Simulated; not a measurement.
# K3Ru3O9, r2SCAN: a self-consistent calculation at fixed positions

Program: an electronic-structure code (development build), plane waves with its own PAW datasets. The cell is a known structure type with other elements put in, then strained and with its atoms displaced. It was generated, and needn't be a real material.

## Input

Lengths are in Å, energies in eV and positions fractional. Keys for the starting density, mixing and convergence are left out.

```yaml
crystal:
  lattice:
    - [2.888828, 5.017836, -0.015986]
    - [-2.916279, 5.033685, 0.001691]
    - [-0.012985, -3.360841, 7.202431]
  atoms:
    - { symbol: K, position: [0.997964, 0.999907, 0.999057] }
    - { symbol: Ru, position: [0.498329, 0.496368, 0.494499] }
    - { symbol: K, position: [0.211423, 0.220197, 0.650733] }
    - { symbol: K, position: [0.77212, 0.781148, 0.339621] }
    - { symbol: O, position: [0.49709, 0.499419, 0.997455] }
    - { symbol: O, position: [0.000734, 0.497969, 0.001046] }
    - { symbol: O, position: [0.504637, 0.997577, 0.9979] }
    - { symbol: Ru, position: [0.363836, 0.372838, 0.101504] }
    - { symbol: Ru, position: [0.636563, 0.632524, 0.896143] }
    - { symbol: O, position: [0.729195, 0.197285, 0.666998] }
    - { symbol: O, position: [0.72867, 0.737411, 0.667224] }
    - { symbol: O, position: [0.204311, 0.735441, 0.667628] }
    - { symbol: O, position: [0.262892, 0.802797, 0.333004] }
    - { symbol: O, position: [0.802635, 0.268773, 0.336087] }
    - { symbol: O, position: [0.272934, 0.262429, 0.334936] }
kpoints:
  mp_grid: { grid: [4, 4, 3], shift: [0.0, 0.0, 0.5] }
magnetization:
  spin_polarized: false
scf:
  occupations: { method: cold, width: 0.0153 }
  lower_state_search: "off"
hamiltonian:
  pseudopotentials: { kind: paw }
  xc: r2scan
basis:
  ecutwfc: 500
```

## Result

- Free energy: -27405.5384 eV per cell, -1827.0359 eV per atom (its zero depends on the PAW datasets)
- Energy extrapolated to zero smearing: -27405.5381 eV per cell
- Valence electrons: 129
- k-points at the start of the run: 26
- Spin: not polarised

Electrons near each atom are the smooth valence density's integral over a sphere (radii in Å: K 1.40, Ru 1.40, O 0.95). The spheres may overlap, only waves up to 11 Å⁻¹ are summed, and the values aren't ionic charges.

| Atom | Electrons |
|---|---|
| K 1 | 7.87 |
| Ru 2 | 14.85 |
| K 3 | 7.87 |
| K 4 | 7.87 |
| O 5 | 5.79 |
| O 6 | 5.83 |
| O 7 | 5.78 |
| Ru 8 | 15.75 |
| Ru 9 | 15.74 |
| O 10 | 5.43 |
| O 11 | 5.44 |
| O 12 | 5.44 |
| O 13 | 5.44 |
| O 14 | 5.44 |
| O 15 | 5.45 |

Long-wave Fourier components of the smooth valence density, as its integral over the cell times exp(-iG·r), in electrons:

| h k l | d, Å | Re | Im |
|---|---|---|---|
| 0 0 1 | 7.197 | 7.23 | -0.29 |
| 0 1 0 | 4.911 | -24.3 | 0.01 |
| 1 1 -1 | 4.898 | -24.3 | 0.69 |
| 1 0 0 | 4.878 | -24.5 | 0.05 |
| 1 0 -1 | 4.560 | 8.91 | 0.09 |
| 0 1 -1 | 4.559 | 7.58 | 0.34 |
| 1 1 0 | 4.551 | 7.81 | 0.04 |
| 0 1 1 | 3.691 | -10.9 | 1.38 |
| 1 1 -2 | 3.684 | -10.8 | 0.19 |
| 1 0 1 | 3.662 | -10.3 | 0.71 |
| 0 0 2 | 3.599 | 18.0 | 1.02 |
| 1 0 -2 | 3.283 | 2.28 | 0.47 |
| 0 1 -2 | 3.273 | 0.85 | -0.75 |
| 1 1 1 | 3.271 | 1.24 | 0.27 |

This state isn't known to be the ground state.
